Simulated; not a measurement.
# RuMo2B2, HSE06: a self-consistent calculation at fixed positions

Program: an electronic-structure code (development build), plane waves with its own PAW datasets. The cell is a known structure type with other elements put in, then strained and with its atoms displaced. It was generated, and needn't be a real material.

## Input

Lengths are in Å, energies in eV and positions fractional. Keys for the starting density, mixing and convergence are left out.

```yaml
crystal:
  lattice:
    - [0.001532, 0.00625, 3.305747]
    - [3.717553, -2.275696, 1.650105]
    - [3.772711, 2.363782, -1.646699]
  atoms:
    - { symbol: Ru, position: [0.931771, 0.04761, 0.97063] }
    - { symbol: Mo, position: [0.465184, 0.725819, 0.691275] }
    - { symbol: Mo, position: [0.560626, 0.306469, 0.320602] }
    - { symbol: B, position: [0.81242, 0.683056, 0.295847] }
    - { symbol: B, position: [0.215175, 0.284582, 0.706017] }
kpoints:
  mp_grid: { grid: [4, 3, 3], shift: [0, 0, 0] }
magnetization:
  spin_polarized: false
scf:
  occupations: { method: gaussian, width: 0.2276 }
hamiltonian:
  pseudopotentials: { kind: paw }
  xc: hse06
basis:
  ecutwfc: 420
```

## Result

The hybrid ran on the mesh above. Its free energy and density were then corrected to a 7×5×5 mesh, by adding the change that a PBE run showed between the two meshes.

- Free energy: -16109.2861 eV per cell, -3221.8572 eV per atom (its zero depends on the PAW datasets)
- Valence electrons: 50
- k-points at the start of the run: 19
- Spin: not polarised

Electrons near each atom are the smooth valence density's integral over a sphere (radii in Å: Ru 1.40, Mo 1.40, B 1.15). The spheres may overlap, only waves up to 11 Å⁻¹ are summed, and the values aren't ionic charges.

| Atom | Electrons |
|---|---|
| Ru 1 | 15.89 |
| Mo 2 | 12.71 |
| Mo 3 | 12.88 |
| B 4 | 3.04 |
| B 5 | 3.41 |

Long-wave Fourier components of the smooth valence density, as its integral over the cell times exp(-iG·r), in electrons:

| h k l | d, Å | Re | Im |
|---|---|---|---|
| 0 0 1 | 3.990 | 2.89 | 2.52 |
| 0 1 0 | 3.905 | 5.25 | -3.15 |
| 0 1 1 | 3.744 | 0.35 | 1.12 |
| 1 1 0 | 3.025 | 14.9 | -0.25 |
| 1 0 -1 | 3.023 | 8.26 | 2.53 |
| 1 0 0 | 2.698 | -4.28 | 4.68 |
| 1 1 -1 | 2.688 | -3.85 | 1.52 |
| 0 1 -1 | 2.322 | 15.9 | -4.27 |
| 0 1 2 | 2.221 | 15.3 | -1.11 |
| 1 1 1 | 2.204 | 12.3 | 0.81 |
| 1 0 -2 | 2.198 | 15.8 | 0.36 |
| 0 2 1 | 2.177 | 13.2 | -4.69 |
| 1 -1 -1 | 2.174 | 15.2 | 3.84 |
| 1 2 0 | 2.170 | 13.4 | -2.92 |

This state isn't known to be the ground state.
